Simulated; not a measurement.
# Nd4Rh8, PBE +U: a self-consistent calculation at fixed positions

Program: an electronic-structure code (development build), plane waves with its own PAW datasets. The cell matches entry 2310888 of the Crystallography Open Database, at 1.029 times its volume per atom.

## Input

Lengths are in Å, energies in eV and positions fractional. Keys for the starting density, mixing and convergence are left out.

```yaml
crystal:
  lattice:
    - [3.8187312, 3.8187312, 7.6374624]
    - [7.6374624, 3.8187312, 3.8187312]
    - [3.8187312, 7.6374624, 3.8187312]
  atoms:
    - { symbol: Nd, position: [0.0, 0.0, 0.0] }
    - { symbol: Nd, position: [0.5, 0.5, 0.5] }
    - { symbol: Nd, position: [0.125, 0.125, 0.125] }
    - { symbol: Nd, position: [0.625, 0.625, 0.625] }
    - { symbol: Rh, position: [0.3125, 0.3125, 0.3125] }
    - { symbol: Rh, position: [0.8125, 0.8125, 0.8125] }
    - { symbol: Rh, position: [0.0625, 0.5625, 0.0625] }
    - { symbol: Rh, position: [0.5625, 0.0625, 0.5625] }
    - { symbol: Rh, position: [0.0625, 0.5625, 0.5625] }
    - { symbol: Rh, position: [0.5625, 0.0625, 0.0625] }
    - { symbol: Rh, position: [0.0625, 0.0625, 0.5625] }
    - { symbol: Rh, position: [0.5625, 0.5625, 0.0625] }
kpoints:
  mp_grid: { grid: [4, 4, 4], shift: [0.0, 0.0, 0.0] }
magnetization:
  spin_polarized: true
scf:
  occupations: { method: methfessel_paxton, width: 0.0553 }
hamiltonian:
  pseudopotentials: { kind: paw }
  xc: pbe
  hubbard:
    projectors: all-electron-ortho-atomic
    sites:
      - { species: Nd, l: f, u_eff: 7.2 }
      - { species: Rh, l: d, u_eff: 2.33 }
basis:
  ecutwfc: 420
```

## Result

- Free energy: -80538.7030 eV per cell, -6711.5586 eV per atom (its zero depends on the PAW datasets)
- Energy extrapolated to zero smearing: -80538.7037 eV per cell
- Valence electrons: 192
- k-points at the start of the run: 36 (the crystal's symmetry wasn't imposed)
- Spin: collinear
- Total spin moment of the cell: about 12.0 μB

Electrons near each atom are the smooth valence density's integral over a sphere (radii in Å: Nd 1.40, Rh 1.40). The spheres may overlap, only waves up to 11 Å⁻¹ are summed, and the values aren't ionic charges. The spin moments are the program's own, from other spheres that don't overlap.

| Atom | Electrons | Spin moment, μB |
|---|---|---|
| Nd 1 | 11.54 | 3.06 |
| Nd 2 | 11.54 | 3.06 |
| Nd 3 | 11.54 | 3.06 |
| Nd 4 | 11.54 | 3.06 |
| Rh 5 | 16.38 | -0.07 |
| Rh 6 | 16.38 | -0.07 |
| Rh 7 | 16.38 | -0.08 |
| Rh 8 | 16.38 | -0.08 |
| Rh 9 | 16.38 | -0.08 |
| Rh 10 | 16.38 | -0.08 |
| Rh 11 | 16.38 | -0.08 |
| Rh 12 | 16.38 | -0.08 |

Long-wave Fourier components of the smooth valence density, as the integral over the cell of the density times exp(-iG·r), in electrons:

| h k l | d, Å | Re | Im |
|---|---|---|---|
| 0 1 1 | 4.410 | -19.8 | 19.8 |
| 1 0 1 | 4.410 | -19.8 | 19.8 |
| 2 2 2 | 4.410 | -19.8 | -19.8 |
| 1 1 0 | 4.410 | -19.8 | 19.8 |
| 0 1 -1 | 2.700 | 22.2 | 0.00 |
| 1 -1 0 | 2.700 | 22.2 | 0.00 |
| 1 0 -1 | 2.700 | 22.2 | 0.00 |
| 2 3 3 | 2.700 | 22.1 | 0.00 |
| 3 2 3 | 2.700 | 22.1 | 0.00 |
| 3 3 2 | 2.700 | 22.1 | 0.00 |
| 0 2 0 | 2.303 | 31.7 | -31.7 |
| 1 3 2 | 2.303 | 31.7 | 31.7 |
| 0 0 2 | 2.303 | 31.7 | -31.7 |
| 1 2 3 | 2.303 | 31.7 | 31.7 |

This state isn't known to be the ground state. An open f shell has many self-consistent states, and a run often ends in a higher one.
